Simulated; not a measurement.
# NH3, a composed functional: a self-consistent calculation at fixed positions

Program: an electronic-structure code (development build), plane waves with its own PAW datasets. The system is an isolated atom, molecule or cluster in a periodic box.

## Input

Lengths are in Å, energies in eV and positions fractional. Keys for the starting density, mixing and convergence are left out.

```yaml
crystal:
  lattice:
    - [11.3196, 0.0, 0.0]
    - [0.0, 11.606345, 0.0]
    - [0.0, 0.0, 10.013565]
  atoms:
    - { symbol: "N", position: [0.479008571, 0.490880598, 0.523862354], spin: 1.0 }
    - { symbol: H, position: [0.43614989, 0.431675534, 0.476137646] }
    - { symbol: H, position: [0.56385011, 0.499069327, 0.484273426] }
    - { symbol: H, position: [0.436434719, 0.568324466, 0.503780527] }
kpoints:
  mp_grid: { grid: [1, 1, 1], shift: [0.0, 0.0, 0.0] }
magnetization:
  spin_polarized: true
scf:
  occupations: { method: fermi_dirac, width: 0.0308 }
hamiltonian:
  pseudopotentials: { kind: paw }
  xc: { exchange: rpw86, correlation: lyp }
basis:
  ecutwfc: 420
total_charge: -1
```

## Result

- Free energy: -439.3500 eV per cell, -109.8375 eV per atom (its zero depends on the PAW datasets)
- Energy extrapolated to zero smearing: -439.3287 eV per cell
- Valence electrons: 9
- k-points at the start of the run: 1
- Spin: collinear, with every site's spin moment under 0.01 μB

Electrons near each atom are the smooth valence density's integral over a sphere (radii in Å: N 1.02, H 0.66). The spheres may overlap, only waves up to 11 Å⁻¹ are summed, and the values aren't ionic charges.

| Atom | Electrons |
|---|---|
| N 1 | 5.42 |
| H 2 | 1.06 |
| H 3 | 0.91 |
| H 4 | 0.92 |

Long-wave Fourier components of the smooth valence density, as its integral over the cell times exp(-iG·r), in electrons:

| h k l | d, Å | Re | Im |
|---|---|---|---|
| 0 1 0 | 11.606 | -7.88 | -0.28 |
| 1 0 0 | 11.320 | -7.76 | -1.06 |
| 0 0 1 | 10.014 | -7.87 | 0.52 |
| 1 1 0 | 8.104 | 7.22 | 1.22 |
| 1 -1 0 | 8.104 | 7.28 | 0.63 |
| 0 1 1 | 7.582 | 7.30 | -0.32 |
| 0 1 -1 | 7.582 | 7.30 | 0.87 |
| 1 0 1 | 7.500 | 7.29 | 0.38 |
| 1 0 -1 | 7.500 | 7.10 | 1.58 |
| 1 1 1 | 6.299 | -6.88 | -0.52 |
| 1 1 -1 | 6.299 | -6.67 | -1.77 |
| 1 -1 1 | 6.299 | -6.92 | -0.01 |
| 1 -1 -1 | 6.299 | -6.74 | -1.20 |
| 0 2 0 | 5.803 | 6.57 | 0.57 |

This state isn't known to be the ground state.
